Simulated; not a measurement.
# Pt2Cu2As2Se4, PBE: a self-consistent calculation at fixed positions

Program: an electronic-structure code (development build), plane waves with its own PAW datasets. The cell is a known structure type with other elements put in, then strained and with its atoms displaced. It was generated, and needn't be a real material.

## Input

Lengths are in Å, energies in eV and positions fractional. Keys for the starting density, mixing and convergence are left out.

```yaml
crystal:
  lattice:
    - [-6.123538, -0.021318, 0.071679]
    - [-0.046006, -0.028471, 3.865793]
    - [0.005915, 7.927657, 1.872726]
  atoms:
    - { symbol: Pt, position: [0.724108, 0.915529, 0.352034] }
    - { symbol: Pt, position: [0.2259, 0.166298, 0.643924] }
    - { symbol: Cu, position: [0.754501, 0.555394, 0.92297] }
    - { symbol: Cu, position: [0.259482, 0.547153, 0.066913] }
    - { symbol: As, position: [0.105879, 0.790327, 0.435668] }
    - { symbol: As, position: [0.651201, 0.205383, 0.531074] }
    - { symbol: Se, position: [0.349517, 0.663692, 0.833897] }
    - { symbol: Se, position: [0.867587, 0.431875, 0.154501] }
    - { symbol: Se, position: [0.413055, 0.958768, 0.230813] }
    - { symbol: Se, position: [0.847383, 0.183081, 0.781645] }
kpoints:
  mp_grid: { grid: [3, 5, 3], shift: [0.5, 0.5, 0.0] }
magnetization:
  spin_polarized: false
scf:
  occupations: { method: fermi_dirac }
  lower_state_search: "off"
hamiltonian:
  pseudopotentials: { kind: paw }
  xc: pbe
basis:
  ecutwfc: 420
```

## Result

- Free energy: -69882.1137 eV per cell, -6988.2114 eV per atom (its zero depends on the PAW datasets)
- Energy extrapolated to zero smearing: -69882.0597 eV per cell
- Valence electrons: 168
- k-points at the start of the run: 23
- Spin: not polarised

Electrons near each atom are the smooth valence density's integral over a sphere (radii in Å: Pt 1.40, Cu 1.40, As 1.40, Se 1.40). The spheres may overlap, only waves up to 11 Å⁻¹ are summed, and the values aren't ionic charges.

| Atom | Electrons |
|---|---|
| Pt 1 | 17.75 |
| Pt 2 | 17.04 |
| Cu 3 | 19.47 |
| Cu 4 | 19.18 |
| As 5 | 14.07 |
| As 6 | 14.64 |
| Se 7 | 15.75 |
| Se 8 | 15.60 |
| Se 9 | 15.56 |
| Se 10 | 15.38 |

Long-wave Fourier components of the smooth valence density, as its integral over the cell times exp(-iG·r), in electrons:

| h k l | d, Å | Re | Im |
|---|---|---|---|
| 0 0 1 | 7.941 | 6.68 | -1.56 |
| 1 0 0 | 6.122 | -0.75 | 5.79 |
| 1 0 -1 | 4.865 | -4.09 | -5.21 |
| 1 0 1 | 4.832 | 1.98 | 2.15 |
| 0 0 2 | 3.970 | -2.69 | 6.15 |
| 0 1 0 | 3.768 | -7.33 | 2.86 |
| 0 1 1 | 3.742 | -29.9 | 5.04 |
| 1 0 -2 | 3.342 | 31.1 | 2.34 |
| 1 0 2 | 3.321 | -23.4 | -2.29 |
| 1 1 0 | 3.245 | 9.29 | -5.86 |
| 1 1 1 | 3.224 | 12.6 | 1.31 |
| 1 -1 0 | 3.174 | -29.3 | 6.21 |
| 1 -1 -1 | 3.163 | -1.22 | -4.86 |
| 0 1 -1 | 3.144 | -64.4 | 19.5 |

This state isn't known to be the ground state.
